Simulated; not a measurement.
# BiAgRb2Cl6, r2SCAN: a self-consistent calculation at fixed positions

Program: an electronic-structure code (development build), plane waves with its own PAW datasets. The cell is a known structure type with other elements put in, then strained and with its atoms displaced. It was generated, and needn't be a real material.

## Input

Lengths are in Å, energies in eV and positions fractional. Keys for the starting density, mixing and convergence are left out.

```yaml
crystal:
  lattice:
    - [-0.030119, 5.43248, 5.464234]
    - [5.371898, 0.133663, 5.300452]
    - [5.458908, 5.355709, 0.046652]
  atoms:
    - { symbol: Bi, position: [0.939098, 0.985615, 0.03234] }
    - { symbol: Ag, position: [0.506601, 0.519643, 0.494252] }
    - { symbol: Rb, position: [0.763495, 0.792307, 0.755059] }
    - { symbol: Rb, position: [0.216438, 0.235166, 0.239176] }
    - { symbol: Cl, position: [0.69626, 0.821396, 0.216818] }
    - { symbol: Cl, position: [0.1988, 0.281501, 0.776439] }
    - { symbol: Cl, position: [0.254484, 0.784527, 0.728362] }
    - { symbol: Cl, position: [0.817951, 0.213484, 0.249952] }
    - { symbol: Cl, position: [0.698356, 0.266135, 0.787132] }
    - { symbol: Cl, position: [0.227876, 0.749443, 0.182712] }
kpoints:
  mp_grid: { grid: [3, 3, 3], shift: [0.5, 0.0, 0.0] }
magnetization:
  spin_polarized: false
scf:
  occupations: { method: fermi_dirac }
  lower_state_search: "off"
hamiltonian:
  pseudopotentials: { kind: paw }
  xc: r2scan
basis:
  ecutwfc: 500
```

## Result

- Free energy: -33084.9368 eV per cell, -3308.4937 eV per atom (its zero depends on the PAW datasets)
- Energy extrapolated to zero smearing: -33084.9368 eV per cell
- Valence electrons: 94
- k-points at the start of the run: 14
- Spin: not polarised

Electrons near each atom are the smooth valence density's integral over a sphere (radii in Å: Bi 1.40, Ag 1.40, Rb 1.40, Cl 1.28). The spheres may overlap, only waves up to 11 Å⁻¹ are summed, and the values aren't ionic charges.

| Atom | Electrons |
|---|---|
| Bi 1 | 12.94 |
| Ag 2 | 17.83 |
| Rb 3 | 7.43 |
| Rb 4 | 7.44 |
| Cl 5 | 6.43 |
| Cl 6 | 6.20 |
| Cl 7 | 6.22 |
| Cl 8 | 6.26 |
| Cl 9 | 6.28 |
| Cl 10 | 6.29 |

Long-wave Fourier components of the smooth valence density, as its integral over the cell times exp(-iG·r), in electrons:

| h k l | d, Å | Re | Im |
|---|---|---|---|
| 1 0 0 | 6.307 | -2.21 | 4.33 |
| 1 1 1 | 6.261 | -8.29 | 6.39 |
| 0 0 1 | 6.185 | 1.11 | -2.40 |
| 0 1 0 | 6.054 | 1.33 | 2.32 |
| 0 1 1 | 5.429 | 25.3 | -5.68 |
| 1 1 0 | 5.355 | 25.1 | 2.37 |
| 1 0 1 | 5.324 | 25.8 | -0.53 |
| 1 0 -1 | 3.855 | 24.1 | 5.77 |
| 2 1 1 | 3.852 | 23.0 | -7.23 |
| 1 1 2 | 3.823 | 26.5 | -2.12 |
| 1 -1 0 | 3.780 | 24.4 | 10.5 |
| 1 2 1 | 3.771 | 22.5 | 4.92 |
| 0 1 -1 | 3.703 | 25.4 | 2.92 |
| 1 -1 -1 | 3.286 | -10.9 | 4.06 |

This state isn't known to be the ground state.
